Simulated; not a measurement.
# La2Pb6, a composed functional: a self-consistent calculation at fixed positions

Program: an electronic-structure code (development build), plane waves with its own PAW datasets. The cell is strained, with displaced atoms. It was generated, and needn't be a real material.

## Input

Lengths are in Å, energies in eV and positions fractional. Keys for the starting density, mixing and convergence are left out.

```yaml
crystal:
  lattice:
    - [4.972527, -0.032695, -4.986024]
    - [-0.030206, 5.014044, 0.002489]
    - [5.006038, -0.027718, 5.019535]
  atoms:
    - { symbol: La, position: [0.99453, 0.988204, 0.94683] }
    - { symbol: La, position: [0.425908, 0.021213, 0.517537] }
    - { symbol: Pb, position: [0.308799, 0.517394, 0.714429] }
    - { symbol: Pb, position: [0.75344, 0.557305, 0.353541] }
    - { symbol: Pb, position: [0.973806, 0.947684, 0.53825] }
    - { symbol: Pb, position: [0.488456, 0.951762, 0.924918] }
    - { symbol: Pb, position: [0.250137, 0.508176, 0.335175] }
    - { symbol: Pb, position: [0.708089, 0.528571, 0.780467] }
kpoints:
  mp_grid: { grid: [3, 4, 3], shift: [0.5, 0.0, 0.5] }
magnetization:
  spin_polarized: false
scf:
  occupations: { method: fermi_dirac }
  lower_state_search: "off"
hamiltonian:
  pseudopotentials: { kind: paw }
  xc: { exchange: r2scan, correlation: pbesol }
basis:
  ecutwfc: 500
```

## Result

- Free energy: -84161.5504 eV per cell, -10520.1938 eV per atom (its zero depends on the PAW datasets)
- Energy extrapolated to zero smearing: -84161.4618 eV per cell
- Valence electrons: 106
- k-points at the start of the run: 19
- Spin: not polarised

Electrons near each atom are the smooth valence density's integral over a sphere (radii in Å: La 1.40, Pb 1.40). The spheres may overlap, only waves up to 11 Å⁻¹ are summed, and the values aren't ionic charges.

| Atom | Electrons |
|---|---|
| La 1 | 8.18 |
| La 2 | 8.42 |
| Pb 3 | 12.37 |
| Pb 4 | 12.08 |
| Pb 5 | 12.21 |
| Pb 6 | 12.20 |
| Pb 7 | 12.18 |
| Pb 8 | 12.21 |

Long-wave Fourier components of the smooth valence density, as its integral over the cell times exp(-iG·r), in electrons:

| h k l | d, Å | Re | Im |
|---|---|---|---|
| 0 0 1 | 7.089 | -15.6 | 16.1 |
| 1 0 0 | 7.042 | -6.66 | -2.22 |
| 0 1 0 | 5.014 | -7.46 | 13.9 |
| 1 0 -1 | 5.003 | -5.81 | 11.8 |
| 1 0 1 | 4.989 | -7.64 | -3.15 |
| 0 1 -1 | 4.109 | 11.4 | -7.36 |
| 1 -1 0 | 4.102 | 10.5 | -1.94 |
| 0 1 1 | 4.078 | 8.01 | 4.45 |
| 1 1 0 | 4.066 | 1.88 | -0.69 |
| 1 -1 1 | 3.558 | -8.16 | 6.36 |
| 0 0 2 | 3.545 | -0.99 | 20.7 |
| 1 -1 -1 | 3.543 | -8.79 | -0.36 |
| 1 1 -1 | 3.539 | -6.81 | -13.6 |
| 2 0 0 | 3.521 | -6.73 | 10.5 |

This state isn't known to be the ground state.
